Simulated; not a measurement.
# Re3Ta, a composed functional: a self-consistent calculation at fixed positions

Program: an electronic-structure code (development build), plane waves with its own PAW datasets. The cell is a known structure type with other elements put in, at an estimated volume. It was generated, and needn't be a real material.

## Input

Lengths are in Å, energies in eV and positions fractional. Keys for the starting density, mixing and convergence are left out.

```yaml
crystal:
  lattice:
    - [0.0, 3.896576, 0.0]
    - [3.896576, 0.0, 0.0]
    - [1.948288, 1.948288, -4.006042]
  atoms:
    - { symbol: Re, position: [0.75, 0.25, 0.5] }
    - { symbol: Re, position: [0.25, 0.75, 0.5] }
    - { symbol: Ta, position: [0.0, 0.0, 0.0] }
    - { symbol: Re, position: [0.5, 0.5, 0.0] }
kpoints:
  mp_grid: { grid: [3, 3, 3], shift: [0, 0, 0] }
magnetization:
  spin_polarized: false
scf:
  occupations: { method: fermi_dirac }
hamiltonian:
  pseudopotentials: { kind: paw }
  xc:
    exchange: pbe
    correlation: pbe
    exx: [{ coeff: 0.197, omega: 0.422 }, { coeff: 0.083 }]
basis:
  ecutwfc: 420
```

## Result

The hybrid ran on the mesh above. Its free energy and density were then corrected to a 5×5×5 mesh, by adding the change that a PBE run showed between the two meshes.

- Free energy: -42535.6786 eV per cell, -10633.9197 eV per atom (its zero depends on the PAW datasets)
- Valence electrons: 58
- k-points at the start of the run: 6
- Spin: not polarised

Electrons near each atom are the smooth valence density's integral over a sphere (radii in Å: Re 1.40, Ta 1.40). The spheres may overlap, only waves up to 11 Å⁻¹ are summed, and the values aren't ionic charges.

| Atom | Electrons |
|---|---|
| Re 1 | 13.93 |
| Re 2 | 13.93 |
| Ta 3 | 11.61 |
| Re 4 | 13.93 |

Long-wave Fourier components of the smooth valence density, as its integral over the cell times exp(-iG·r), in electrons:

| h k l | d, Å | Re | Im |
|---|---|---|---|
| 0 0 1 | 4.006 | -1.86 | 0.00 |
| 0 1 0 | 3.504 | -1.78 | 0.00 |
| 0 1 1 | 3.504 | -1.78 | 0.00 |
| 1 0 0 | 3.504 | -1.78 | 0.00 |
| 1 0 1 | 3.504 | -1.78 | 0.00 |
| 1 1 1 | 2.755 | -1.56 | 0.00 |
| 1 -1 0 | 2.755 | -1.56 | 0.00 |
| 1 1 0 | 2.270 | 21.2 | 0.00 |
| 1 1 2 | 2.270 | 21.2 | 0.00 |
| 1 -1 1 | 2.270 | 21.2 | 0.00 |
| 1 -1 -1 | 2.270 | 21.2 | 0.00 |
| 0 1 2 | 2.203 | -1.26 | 0.00 |
| 0 1 -1 | 2.203 | -1.26 | 0.00 |
| 1 0 2 | 2.203 | -1.26 | 0.00 |

This state isn't known to be the ground state.
